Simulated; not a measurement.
# As2Mn2Yb, a composed functional: a self-consistent calculation at fixed positions

Program: an electronic-structure code (development build), plane waves with its own PAW datasets. The cell matches entry 1525186 of the Crystallography Open Database, at 1.040 times its volume per atom.

## Input

Lengths are in Å, energies in eV and positions fractional. Keys for the starting density, mixing and convergence are left out.

```yaml
crystal:
  lattice:
    - [2.14063, 3.707677, 0.0]
    - [-2.14063, 3.707677, 0.0]
    - [0.0, 0.0, 7.055063]
  atoms:
    - { symbol: As, position: [0.3333, 0.3334, 0.26] }
    - { symbol: As, position: [0.6667, 0.6666, 0.74] }
    - { symbol: Mn, position: [0.3333, 0.3334, 0.62] }
    - { symbol: Mn, position: [0.6667, 0.6666, 0.38] }
    - { symbol: Yb, position: [0.0, 0.0, 0.0] }
kpoints:
  mp_grid: { grid: [3, 3, 2], shift: [0, 0, 0] }
magnetization:
  spin_polarized: false
scf:
  occupations: { method: fermi_dirac }
hamiltonian:
  pseudopotentials: { kind: paw }
  xc:
    exchange: pbe
    correlation: pbe
    exx: { coeff: 0.154, omega: 0.215 }
basis:
  ecutwfc: 420
```

## Result

The hybrid ran on the mesh above. Its free energy and density were then corrected to a 5×5×3 mesh, by adding the change that a PBE run showed between the two meshes.

- Free energy: -31301.9875 eV per cell, -6260.3975 eV per atom (its zero depends on the PAW datasets)
- Valence electrons: 84
- Spin: not polarised

Electrons near each atom are the smooth valence density's integral over a sphere (radii in Å: As 1.40, Mn 1.40, Yb 1.40). The spheres may overlap, only waves up to 11 Å⁻¹ are summed, and the values aren't ionic charges.

| Atom | Electrons |
|---|---|
| As 1 | 14.14 |
| As 2 | 14.14 |
| Mn 3 | 14.22 |
| Mn 4 | 14.22 |
| Yb 5 | 22.01 |

Long-wave Fourier components of the smooth valence density, as its integral over the cell times exp(-iG·r), in electrons:

| h k l | d, Å | Re | Im |
|---|---|---|---|
| 0 1 0 | 3.708 | -4.66 | -0.03 |
| 1 0 0 | 3.708 | -4.63 | 0.02 |
| 1 1 0 | 3.708 | -4.63 | -0.02 |
| 0 0 2 | 3.527 | -2.75 | 0.00 |
| 0 1 1 | 3.282 | 20.5 | 0.04 |
| 0 1 -1 | 3.282 | 31.3 | 0.02 |
| 1 0 1 | 3.282 | 20.5 | -0.02 |
| 1 0 -1 | 3.282 | 31.3 | -0.01 |
| 1 1 1 | 3.282 | 31.3 | 0.01 |
| 1 1 -1 | 3.282 | 20.5 | 0.02 |
| 0 1 2 | 2.556 | 9.12 | -0.05 |
| 0 1 -2 | 2.556 | 37.3 | 0.02 |
| 1 0 2 | 2.556 | 9.12 | 0.03 |
| 1 0 -2 | 2.556 | 37.2 | -0.01 |

This state isn't known to be the ground state.
